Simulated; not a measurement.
# Pr4Pb2Ti10, r2SCAN: a self-consistent calculation at fixed positions

Program: an electronic-structure code (development build), plane waves with its own PAW datasets. The cell is a known structure type with other elements put in, at an estimated volume. It was generated, and needn't be a real material.

## Input

Lengths are in Å, energies in eV and positions fractional. Keys for the starting density, mixing and convergence are left out.

```yaml
crystal:
  lattice:
    - [4.440872, 0.0, 0.0]
    - [2.220436, -8.273656, 0.0]
    - [0.0, 0.0, -9.077542]
  atoms:
    - { symbol: Pr, position: [0.79629, 0.40742, 0.75] }
    - { symbol: Pr, position: [0.20371, 0.59258, 0.25] }
    - { symbol: Pr, position: [0.0, 0.0, 0.0] }
    - { symbol: Pr, position: [0.0, 0.0, 0.5] }
    - { symbol: Pb, position: [0.44644, 0.10712, 0.75] }
    - { symbol: Pb, position: [0.55356, 0.89288, 0.25] }
    - { symbol: Ti, position: [0.18528, 0.62944, 0.89095] }
    - { symbol: Ti, position: [0.81472, 0.37056, 0.39095] }
    - { symbol: Ti, position: [0.81472, 0.37056, 0.10905] }
    - { symbol: Ti, position: [0.18528, 0.62944, 0.60905] }
    - { symbol: Ti, position: [0.34219, 0.31562, 0.984] }
    - { symbol: Ti, position: [0.65781, 0.68438, 0.484] }
    - { symbol: Ti, position: [0.65781, 0.68438, 0.016] }
    - { symbol: Ti, position: [0.34219, 0.31562, 0.516] }
    - { symbol: Ti, position: [0.60777, 0.78446, 0.75] }
    - { symbol: Ti, position: [0.39223, 0.21554, 0.25] }
kpoints:
  mp_grid: { grid: [4, 2, 2], shift: [0.0, 0.5, 0.0] }
magnetization:
  spin_polarized: false
scf:
  occupations: { method: fermi_dirac }
  lower_state_search: standard
hamiltonian:
  pseudopotentials: { kind: paw }
  xc: r2scan
basis:
  ecutwfc: 500
```

## Result

- Free energy: -76672.8967 eV per cell, -4792.0560 eV per atom (its zero depends on the PAW datasets)
- Energy extrapolated to zero smearing: -76672.2349 eV per cell
- Valence electrons: 200
- k-points at the start of the run: 8
- Spin: not polarised

Electrons near each atom are the smooth valence density's integral over a sphere (radii in Å: Pr 1.40, Pb 1.40, Ti 1.40). The spheres may overlap, only waves up to 11 Å⁻¹ are summed, and the values aren't ionic charges.

| Atom | Electrons |
|---|---|
| Pr 1 | 10.54 |
| Pr 2 | 10.54 |
| Pr 3 | 10.38 |
| Pr 4 | 10.38 |
| Pb 5 | 12.44 |
| Pb 6 | 12.44 |
| Ti 7 | 11.14 |
| Ti 8 | 11.14 |
| Ti 9 | 11.14 |
| Ti 10 | 11.14 |
| Ti 11 | 11.11 |
| Ti 12 | 11.11 |
| Ti 13 | 11.11 |
| Ti 14 | 11.11 |
| Ti 15 | 11.05 |
| Ti 16 | 11.05 |

Long-wave Fourier components of the smooth valence density, as its integral over the cell times exp(-iG·r), in electrons:

| h k l | d, Å | Re | Im |
|---|---|---|---|
| 0 1 0 | 8.274 | -20.0 | 0.00 |
| 0 1 1 | 6.115 | -9.81 | 0.00 |
| 0 1 -1 | 6.115 | 9.81 | 0.00 |
| 0 0 2 | 4.539 | 4.62 | 0.00 |
| 1 0 0 | 4.289 | -17.6 | 0.00 |
| 1 1 0 | 4.289 | -17.6 | 0.00 |
| 0 2 0 | 4.137 | -16.1 | 0.00 |
| 0 1 2 | 3.979 | -9.07 | 0.00 |
| 0 1 -2 | 3.979 | -9.07 | 0.00 |
| 1 0 1 | 3.878 | 3.88 | 0.00 |
| 1 0 -1 | 3.878 | -3.88 | 0.00 |
| 1 1 1 | 3.878 | -3.88 | 0.00 |
| 1 1 -1 | 3.878 | 3.88 | 0.00 |
| 0 2 1 | 3.764 | 16.7 | 0.00 |

This state isn't known to be the ground state.
